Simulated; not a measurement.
# CuSe6AgP2, r2SCAN +U: a self-consistent calculation at fixed positions

Program: an electronic-structure code (development build), plane waves with its own PAW datasets. The cell is a known structure type with other elements put in, at an estimated volume. It was generated, and needn't be a real material.

## Input

Lengths are in Å, energies in eV and positions fractional. Keys for the starting density, mixing and convergence are left out.

```yaml
crystal:
  lattice:
    - [6.39807, 0.0, 0.0]
    - [3.199035, -5.560555, 0.0]
    - [2.038857, 0.0, -6.74452]
  atoms:
    - { symbol: Cu, position: [0.327, 0.346, 0.0], spin: 1.0 }
    - { symbol: Se, position: [0.3872, 0.6594, 0.7402] }
    - { symbol: Se, position: [0.9534, 0.6594, 0.2598] }
    - { symbol: Ag, position: [0.668, 0.664, 0.0] }
    - { symbol: Se, position: [0.7231, 0.0476, 0.7484] }
    - { symbol: Se, position: [0.2293, 0.0476, 0.2516] }
    - { symbol: P, position: [0.0511, 0.0, 0.8354] }
    - { symbol: P, position: [0.9489, 0.0, 0.1646] }
    - { symbol: Se, position: [0.5641, 0.3214, 0.2547] }
    - { symbol: Se, position: [0.1145, 0.3214, 0.7453] }
kpoints:
  mp_grid: { grid: [4, 3, 3], shift: [0.0, 0.5, 0.5] }
magnetization:
  spin_polarized: true
scf:
  occupations: { method: gaussian, width: 0.0444 }
hamiltonian:
  pseudopotentials: { kind: paw }
  xc: r2scan
  hubbard:
    sites: [{ species: Cu, l: d, u_eff: 2.03 }]
    projectors: all-electron-ortho-atomic
basis:
  ecutwfc: 500
```

## Result

- Free energy: -48623.0398 eV per cell, -4862.3040 eV per atom (its zero depends on the PAW datasets)
- Energy extrapolated to zero smearing: -48623.0387 eV per cell
- Valence electrons: 144
- k-points at the start of the run: 19
- Spin: collinear
- Total spin moment of the cell: about 1.8 μB

Electrons near each atom are the smooth valence density's integral over a sphere (radii in Å: Cu 1.40, Se 1.40, Ag 1.40, P 1.39). The spheres may overlap, only waves up to 11 Å⁻¹ are summed, and the values aren't ionic charges. The spin moments are the program's own, from other spheres that don't overlap.

| Atom | Electrons | Spin moment, μB |
|---|---|---|
| Cu 1 | 18.40 | 0.35 |
| Se 2 | 15.07 | 0.11 |
| Se 3 | 15.07 | 0.11 |
| Ag 4 | 17.85 | 0.09 |
| Se 5 | 15.03 | 0.13 |
| Se 6 | 15.03 | 0.13 |
| P 7 | 5.02 | -0.01 |
| P 8 | 5.02 | -0.01 |
| Se 9 | 15.00 | 0.14 |
| Se 10 | 15.00 | 0.13 |

Eigenvalues of the Hubbard occupation matrices (spin up; spin down):

- Cu 1 3d: 0.99 0.99 1.00 1.00 1.00; 0.84 0.85 0.99 0.99 0.99

Long-wave Fourier components of the smooth valence density, as its integral over the cell times exp(-iG·r), in electrons:

| h k l | d, Å | Re | Im |
|---|---|---|---|
| 0 0 1 | 6.745 | 36.2 | 0.00 |
| 0 1 0 | 5.561 | -11.8 | -9.91 |
| 1 0 0 | 5.365 | -9.66 | -9.74 |
| 1 1 0 | 5.365 | -9.66 | 9.73 |
| 1 0 1 | 4.838 | -10.8 | -5.21 |
| 1 1 1 | 4.838 | -10.8 | 5.21 |
| 0 1 1 | 4.290 | -13.3 | -0.98 |
| 0 1 -1 | 4.290 | -13.3 | -0.98 |
| 1 0 -1 | 3.760 | -13.7 | 3.10 |
| 1 1 -1 | 3.760 | -13.7 | -3.10 |
| 0 0 2 | 3.372 | -42.4 | 0.00 |
| 1 0 2 | 3.250 | -15.7 | 6.77 |
| 1 1 2 | 3.250 | -15.7 | -6.77 |
| 1 2 0 | 3.171 | 29.9 | -1.17 |

This state isn't known to be the ground state.
